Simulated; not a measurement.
# Ge2Hf2O8, PBE: a self-consistent calculation at fixed positions

Program: an electronic-structure code (development build), plane waves with its own PAW datasets. The cell is strained, with displaced atoms. It was generated, and needn't be a real material.

## Input

Lengths are in Å, energies in eV and positions fractional. Keys for the starting density, mixing and convergence are left out.

```yaml
crystal:
  lattice:
    - [0.018783, 4.853945, -0.010687]
    - [4.774092, 0.018783, -0.031857]
    - [2.430827, 2.4479, -5.273812]
  atoms:
    - { symbol: Ge, position: [0.000813, 0.015798, 0.996904] }
    - { symbol: Ge, position: [0.75538, 0.255722, 0.491112] }
    - { symbol: Hf, position: [0.502871, 0.507492, 0.997584] }
    - { symbol: Hf, position: [0.246423, 0.74556, 0.501688] }
    - { symbol: O, position: [0.255283, 0.351015, 0.850928] }
    - { symbol: O, position: [0.111962, 0.162805, 0.323242] }
    - { symbol: O, position: [0.899123, 0.815562, 0.840838] }
    - { symbol: O, position: [0.573699, 0.506772, 0.320025] }
    - { symbol: O, position: [0.501697, 0.909305, 0.662108] }
    - { symbol: O, position: [0.653349, 0.095783, 0.168308] }
    - { symbol: O, position: [0.838752, 0.430022, 0.67608] }
    - { symbol: O, position: [0.177742, 0.737162, 0.180173] }
kpoints:
  mp_grid: { grid: [4, 4, 4], shift: [0.5, 0.0, 0.5] }
magnetization:
  spin_polarized: false
scf:
  occupations: { method: fermi_dirac }
  lower_state_search: "off"
hamiltonian:
  pseudopotentials: { kind: paw }
  xc: pbe
basis:
  ecutwfc: 420
```

## Result

- Free energy: -44582.2131 eV per cell, -3715.1844 eV per atom (its zero depends on the PAW datasets)
- Energy extrapolated to zero smearing: -44582.2131 eV per cell
- Valence electrons: 128
- k-points at the start of the run: 32
- Spin: not polarised

Electrons near each atom are the smooth valence density's integral over a sphere (radii in Å: Ge 1.40, Hf 1.40, O 0.95). The spheres may overlap, only waves up to 11 Å⁻¹ are summed, and the values aren't ionic charges.

| Atom | Electrons |
|---|---|
| Ge 1 | 14.82 |
| Ge 2 | 14.74 |
| Hf 3 | 24.36 |
| Hf 4 | 24.15 |
| O 5 | 5.89 |
| O 6 | 5.84 |
| O 7 | 5.83 |
| O 8 | 5.85 |
| O 9 | 5.85 |
| O 10 | 5.87 |
| O 11 | 5.82 |
| O 12 | 5.81 |

Long-wave Fourier components of the smooth valence density, as the integral over the cell of the density times exp(-iG·r), in electrons:

| h k l | d, Å | Re | Im |
|---|---|---|---|
| 0 0 1 | 5.252 | 1.19 | -0.91 |
| 1 0 1 | 4.413 | -10.1 | 9.69 |
| 1 0 0 | 4.399 | -8.63 | -8.41 |
| 0 1 1 | 4.368 | -10.2 | -9.90 |
| 0 1 0 | 4.324 | -10.6 | 8.65 |
| 1 1 1 | 3.417 | -0.03 | -2.89 |
| 1 -1 0 | 3.390 | 0.01 | 1.40 |
| 1 1 2 | 2.881 | 49.7 | 0.13 |
| 1 -1 -1 | 2.857 | 52.9 | 1.23 |
| 1 1 0 | 2.848 | 50.0 | -1.34 |
| 1 0 2 | 2.845 | -2.90 | -2.92 |
| 0 1 2 | 2.841 | -2.04 | 1.94 |
| 1 -1 1 | 2.840 | 51.6 | 1.99 |
| 1 0 -1 | 2.834 | -2.85 | 3.34 |

This state isn't known to be the ground state.
